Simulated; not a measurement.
# Br6Au2Rb2, r2SCAN: a self-consistent calculation at fixed positions

Program: an electronic-structure code (development build), plane waves with its own PAW datasets. The cell matches entry 1510367 of the Crystallography Open Database, at 0.968 times its volume per atom.

## Input

Lengths are in Å, energies in eV and positions fractional. Keys for the starting density, mixing and convergence are left out.

```yaml
crystal:
  lattice:
    - [-5.29477167, 3.58242764, 5.43817759]
    - [3.13330606, -3.58242764, 5.43817759]
    - [5.29477167, 3.58242764, -5.43817759]
  atoms:
    - { symbol: Br, position: [0.2923, 0.2137, 0.9214] }
    - { symbol: Br, position: [0.7077, 0.7863, 0.0786] }
    - { symbol: Au, position: [0.0, 0.0, 0.0] }
    - { symbol: Rb, position: [0.7662, 0.278, 0.5118] }
    - { symbol: Rb, position: [0.2338, 0.722, 0.4882] }
    - { symbol: Au, position: [0.5, 0.5, 0.0] }
    - { symbol: Br, position: [0.2797, 0.2502, 0.4435] }
    - { symbol: Br, position: [0.1933, 0.7498, 0.0295] }
    - { symbol: Br, position: [0.7203, 0.7498, 0.5565] }
    - { symbol: Br, position: [0.8067, 0.2502, 0.9705] }
kpoints:
  mp_grid: { grid: [3, 3, 4], shift: [0.0, 0.0, 0.5] }
magnetization:
  spin_polarized: false
scf:
  occupations: { method: fermi_dirac }
  lower_state_search: "off"
hamiltonian:
  pseudopotentials: { kind: paw }
  xc: r2scan
basis:
  ecutwfc: 500
```

## Result

- Free energy: -49649.4392 eV per cell, -4964.9439 eV per atom (its zero depends on the PAW datasets)
- Energy extrapolated to zero smearing: -49649.4385 eV per cell
- Valence electrons: 98
- k-points at the start of the run: 18
- Spin: not polarised

Electrons near each atom are the smooth valence density's integral over a sphere (radii in Å: Br 1.40, Au 1.40, Rb 1.40). The spheres may overlap, only waves up to 11 Å⁻¹ are summed, and the values aren't ionic charges.

| Atom | Electrons |
|---|---|
| Br 1 | 6.29 |
| Br 2 | 6.29 |
| Au 3 | 18.02 |
| Rb 4 | 7.45 |
| Rb 5 | 7.45 |
| Au 6 | 18.09 |
| Br 7 | 6.15 |
| Br 8 | 6.15 |
| Br 9 | 6.15 |
| Br 10 | 6.15 |

Long-wave Fourier components of the smooth valence density, as its integral over the cell times exp(-iG·r), in electrons:

| h k l | d, Å | Re | Im |
|---|---|---|---|
| 1 0 -1 | 7.303 | 3.63 | 0.00 |
| 0 1 -1 | 5.983 | 0.17 | 0.00 |
| 1 0 0 | 5.983 | 0.16 | 0.00 |
| 1 1 -1 | 5.438 | 28.1 | 0.00 |
| 0 0 1 | 5.414 | 28.8 | 0.00 |
| 1 -1 0 | 5.414 | 28.8 | 0.00 |
| 1 -1 -1 | 4.133 | 29.8 | 0.00 |
| 1 1 -2 | 4.108 | 36.6 | 0.00 |
| 2 0 -1 | 4.108 | 36.6 | 0.00 |
| 2 0 -2 | 3.651 | 9.12 | 0.00 |
| 0 2 -1 | 3.613 | 28.4 | 0.00 |
| 1 1 0 | 3.613 | 28.4 | 0.00 |
| 2 1 -2 | 3.587 | 22.7 | 0.00 |
| 1 0 -2 | 3.585 | -8.77 | 0.00 |

This state isn't known to be the ground state.
